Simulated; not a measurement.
# Th6Ge4, r2SCAN: a self-consistent calculation at fixed positions

Program: an electronic-structure code (development build), plane waves with its own PAW datasets. The cell is strained, with displaced atoms. It was generated, and needn't be a real material.

## Input

Lengths are in Å, energies in eV and positions fractional. Keys for the starting density, mixing and convergence are left out.

```yaml
crystal:
  lattice:
    - [7.910414, 0.114252, -0.039465]
    - [0.114252, 7.704893, 0.204954]
    - [-0.020817, 0.108109, 4.126273]
  atoms:
    - { symbol: Th, position: [0.005387, 0.000772, 0.032284] }
    - { symbol: Th, position: [0.511651, 0.497802, 0.996118] }
    - { symbol: Th, position: [0.182947, 0.676612, 0.523031] }
    - { symbol: Th, position: [0.313752, 0.178799, 0.501671] }
    - { symbol: Th, position: [0.827168, 0.321615, 0.499235] }
    - { symbol: Th, position: [0.677652, 0.82326, 0.488975] }
    - { symbol: Ge, position: [0.388394, 0.89887, 0.006346] }
    - { symbol: Ge, position: [0.111239, 0.395538, 0.991911] }
    - { symbol: Ge, position: [0.609948, 0.120262, 0.992855] }
    - { symbol: Ge, position: [0.896412, 0.614299, 0.992541] }
kpoints:
  mp_grid: { grid: [3, 3, 5], shift: [0.0, 0.0, 0.0] }
magnetization:
  spin_polarized: false
scf:
  occupations: { method: fermi_dirac, width: 0.0601 }
  lower_state_search: "off"
hamiltonian:
  pseudopotentials: { kind: paw }
  xc: r2scan
basis:
  ecutwfc: 500
```

## Result

- Free energy: -96685.4990 eV per cell, -9668.5499 eV per atom (its zero depends on the PAW datasets)
- Energy extrapolated to zero smearing: -96685.4577 eV per cell
- Valence electrons: 128
- k-points at the start of the run: 23
- Spin: not polarised

Electrons near each atom are the smooth valence density's integral over a sphere (radii in Å: Th 1.40, Ge 1.40). The spheres may overlap, only waves up to 11 Å⁻¹ are summed, and the values aren't ionic charges.

| Atom | Electrons |
|---|---|
| Th 1 | 8.66 |
| Th 2 | 8.63 |
| Th 3 | 8.61 |
| Th 4 | 8.61 |
| Th 5 | 8.63 |
| Th 6 | 8.59 |
| Ge 7 | 13.29 |
| Ge 8 | 13.35 |
| Ge 9 | 13.27 |
| Ge 10 | 13.31 |

Long-wave Fourier components of the smooth valence density, as its integral over the cell times exp(-iG·r), in electrons:

| h k l | d, Å | Re | Im |
|---|---|---|---|
| 1 0 0 | 7.907 | 0.83 | -0.71 |
| 0 1 0 | 7.694 | -0.18 | -0.88 |
| 1 1 0 | 5.598 | -18.8 | 0.15 |
| 1 -1 0 | 5.434 | -19.2 | -1.66 |
| 0 0 1 | 4.122 | 32.6 | 0.58 |
| 2 0 0 | 3.954 | 5.52 | -1.44 |
| 0 2 0 | 3.847 | 5.55 | -0.61 |
| 0 1 1 | 3.716 | 0.01 | -3.03 |
| 1 0 -1 | 3.672 | -0.60 | -0.05 |
| 1 0 1 | 3.638 | 0.48 | -0.03 |
| 2 1 0 | 3.560 | -13.2 | 1.79 |
| 0 1 -1 | 3.556 | -0.48 | 1.99 |
| 1 2 0 | 3.501 | 12.1 | -2.45 |
| 2 -1 0 | 3.475 | 11.9 | 1.19 |

This state isn't known to be the ground state.
